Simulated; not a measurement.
# NaZn4P3, BLYP: a self-consistent calculation at fixed positions

Program: an electronic-structure code (development build), plane waves with its own PAW datasets. The cell is a known structure type with other elements put in, then strained and with its atoms displaced. It was generated, and needn't be a real material.

## Input

Lengths are in Å, energies in eV and positions fractional. Keys for the starting density, mixing and convergence are left out.

```yaml
crystal:
  lattice:
    - [1.964641, 3.409549, -0.012427]
    - [-1.921905, 3.384875, -0.019031]
    - [0.003102, -2.312522, 10.263092]
  atoms:
    - { symbol: Na, position: [0.545698, 0.473555, 0.496597] }
    - { symbol: Zn, position: [0.056446, 0.032554, 0.282262] }
    - { symbol: Zn, position: [0.926543, 0.889564, 0.722336] }
    - { symbol: Zn, position: [0.305139, 0.302342, 0.912762] }
    - { symbol: Zn, position: [0.658142, 0.76233, 0.104812] }
    - { symbol: P, position: [0.245182, 0.255901, 0.684567] }
    - { symbol: P, position: [0.780898, 0.700158, 0.292943] }
    - { symbol: P, position: [0.957096, 0.035186, 0.986143] }
kpoints:
  mp_grid: { grid: [5, 5, 2], shift: [0.5, 0.5, 0.0] }
magnetization:
  spin_polarized: false
scf:
  occupations: { method: fermi_dirac }
  lower_state_search: "off"
hamiltonian:
  pseudopotentials: { kind: paw }
  xc: blyp
basis:
  ecutwfc: 420
```

## Result

- Free energy: -17082.6683 eV per cell, -2135.3335 eV per atom (its zero depends on the PAW datasets)
- Energy extrapolated to zero smearing: -17082.6657 eV per cell
- Valence electrons: 72
- k-points at the start of the run: 26
- Spin: not polarised

Electrons near each atom are the smooth valence density's integral over a sphere (radii in Å: Na 1.40, Zn 1.40, P 1.39). The spheres may overlap, only waves up to 11 Å⁻¹ are summed, and the values aren't ionic charges.

| Atom | Electrons |
|---|---|
| Na 1 | 8.30 |
| Zn 2 | 11.75 |
| Zn 3 | 11.68 |
| Zn 4 | 11.59 |
| Zn 5 | 11.75 |
| P 6 | 4.91 |
| P 7 | 5.28 |
| P 8 | 4.82 |

Long-wave Fourier components of the smooth valence density, as its integral over the cell times exp(-iG·r), in electrons:

| h k l | d, Å | Re | Im |
|---|---|---|---|
| 0 0 1 | 10.252 | 7.50 | -0.94 |
| 0 0 2 | 5.126 | -6.23 | -0.15 |
| 0 0 3 | 3.417 | 4.77 | 1.33 |
| 1 1 -1 | 3.380 | 1.26 | 4.50 |
| 1 0 0 | 3.371 | 4.62 | 2.52 |
| 0 1 0 | 3.333 | 7.98 | 2.56 |
| 1 0 -1 | 3.313 | -7.01 | -3.39 |
| 1 1 0 | 3.311 | 0.97 | 3.74 |
| 0 1 -1 | 3.283 | -2.24 | 2.97 |
| 1 1 -2 | 3.118 | 1.07 | -6.41 |
| 1 0 1 | 3.102 | 4.82 | -1.36 |
| 0 1 1 | 3.067 | 10.0 | -2.56 |
| 1 0 -2 | 2.972 | -35.5 | -3.22 |
| 1 1 1 | 2.962 | -34.3 | -0.59 |

This state isn't known to be the ground state.
